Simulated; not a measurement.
# PtSe2, a composed functional: a self-consistent calculation at fixed positions

Program: an electronic-structure code (development build), plane waves with its own PAW datasets. The cell is a known structure type with other elements put in, at an estimated volume. It was generated, and needn't be a real material.

## Input

Lengths are in Å, energies in eV and positions fractional. Keys for the starting density, mixing and convergence are left out.

```yaml
crystal:
  lattice:
    - [1.903292, 3.296598, 0.0]
    - [-1.903292, 3.296598, 0.0]
    - [0.0, 0.0, 4.937759]
  atoms:
    - { symbol: Pt, position: [0.0, 0.0, 0.0] }
    - { symbol: Se, position: [0.3333, 0.3334, 0.25] }
    - { symbol: Se, position: [0.6667, 0.6666, 0.75] }
kpoints:
  mp_grid: { grid: [6, 6, 4], shift: [0.0, 0.0, 0.5] }
magnetization:
  spin_polarized: false
scf:
  occupations: { method: fermi_dirac, width: 0.1424 }
  lower_state_search: "off"
hamiltonian:
  pseudopotentials: { kind: paw }
  xc:
    exchange: { pbe: { weight: 1.0, kappa: 0.896, mu: 0.2593 } }
    correlation: pbesol
basis:
  ecutwfc: 420
```

## Result

- Free energy: -23598.9422 eV per cell, -7866.3141 eV per atom (its zero depends on the PAW datasets)
- Energy extrapolated to zero smearing: -23598.9162 eV per cell
- Valence electrons: 50
- k-points at the start of the run: 42
- Spin: not polarised

Electrons near each atom are the smooth valence density's integral over a sphere (radii in Å: Pt 1.40, Se 1.40). The spheres may overlap, only waves up to 11 Å⁻¹ are summed, and the values aren't ionic charges.

| Atom | Electrons |
|---|---|
| Pt 1 | 17.17 |
| Se 2 | 15.08 |
| Se 3 | 15.08 |

Long-wave Fourier components of the smooth valence density, as its integral over the cell times exp(-iG·r), in electrons:

| h k l | d, Å | Re | Im |
|---|---|---|---|
| 0 0 1 | 4.938 | 14.7 | 0.00 |
| 0 1 0 | 3.297 | 0.26 | 0.00 |
| 1 0 0 | 3.297 | 0.27 | 0.00 |
| 1 1 0 | 3.297 | 0.27 | 0.00 |
| 0 1 1 | 2.742 | -7.78 | 0.00 |
| 0 1 -1 | 2.742 | 27.6 | 0.00 |
| 1 0 1 | 2.742 | -7.79 | 0.00 |
| 1 0 -1 | 2.742 | 27.6 | 0.00 |
| 1 1 1 | 2.742 | 27.6 | 0.00 |
| 1 1 -1 | 2.742 | -7.79 | 0.00 |
| 0 0 2 | 2.469 | -10.0 | 0.00 |
| 0 1 2 | 1.976 | 13.9 | 0.00 |
| 0 1 -2 | 1.976 | 13.9 | 0.00 |
| 1 0 2 | 1.976 | 13.9 | 0.00 |

This state isn't known to be the ground state.
